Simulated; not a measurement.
# CoS4Ge2, PBE: a self-consistent calculation at fixed positions

Program: an electronic-structure code (development build), plane waves with its own PAW datasets. The cell is a known structure type with other elements put in, at an estimated volume. It was generated, and needn't be a real material.

## Input

Lengths are in Å, energies in eV and positions fractional. Keys for the starting density, mixing and convergence are left out.

```yaml
crystal:
  lattice:
    - [0.0, 3.341987, 0.0]
    - [3.76795, -1.670993, 5.264491]
    - [2.907355, 0.0, -5.264491]
  atoms:
    - { symbol: Co, position: [0.0, 0.0, 0.0] }
    - { symbol: S, position: [0.3622, 0.7244, 0.0228] }
    - { symbol: S, position: [0.6378, 0.2756, 0.9772] }
    - { symbol: S, position: [0.1045, 0.209, 0.4411] }
    - { symbol: S, position: [0.8955, 0.791, 0.5589] }
    - { symbol: Ge, position: [0.2569, 0.5138, 0.3095] }
    - { symbol: Ge, position: [0.7431, 0.4862, 0.6905] }
kpoints:
  mp_grid: { grid: [6, 3, 4], shift: [0.5, 0.0, 0.0] }
magnetization:
  spin_polarized: false
scf:
  occupations: { method: fermi_dirac }
  lower_state_search: "off"
hamiltonian:
  pseudopotentials: { kind: paw }
  xc: pbe
basis:
  ecutwfc: 420
```

## Result

- Free energy: -17324.2815 eV per cell, -2474.8974 eV per atom (its zero depends on the PAW datasets)
- Energy extrapolated to zero smearing: -17324.2087 eV per cell
- Valence electrons: 69
- k-points at the start of the run: 36
- Spin: not polarised

Electrons near each atom are the smooth valence density's integral over a sphere (radii in Å: Co 1.39, S 1.32, Ge 1.40). The spheres may overlap, only waves up to 11 Å⁻¹ are summed, and the values aren't ionic charges.

| Atom | Electrons |
|---|---|
| Co 1 | 16.53 |
| S 2 | 5.33 |
| S 3 | 5.33 |
| S 4 | 5.38 |
| S 5 | 5.38 |
| Ge 6 | 13.00 |
| Ge 7 | 13.00 |

Long-wave Fourier components of the smooth valence density, as its integral over the cell times exp(-iG·r), in electrons:

| h k l | d, Å | Re | Im |
|---|---|---|---|
| 0 1 0 | 5.843 | -8.16 | 0.00 |
| 0 0 1 | 5.428 | 7.00 | 0.00 |
| 0 1 -1 | 5.264 | 20.3 | 0.00 |
| 0 1 1 | 3.327 | 18.5 | 0.00 |
| 0 2 -1 | 3.214 | 9.59 | 0.00 |
| 1 -1 0 | 3.213 | 12.9 | 0.00 |
| 1 0 0 | 3.213 | 12.9 | 0.00 |
| 0 1 -2 | 3.005 | 23.1 | 0.00 |
| 0 2 0 | 2.922 | 21.9 | 0.00 |
| 1 0 -1 | 2.921 | 25.1 | 0.00 |
| 1 -1 1 | 2.921 | 25.1 | 0.00 |
| 0 0 2 | 2.714 | 5.89 | 0.00 |
| 0 2 -2 | 2.632 | -10.4 | 0.00 |
| 1 0 1 | 2.632 | -11.4 | 0.00 |

This state isn't known to be the ground state.
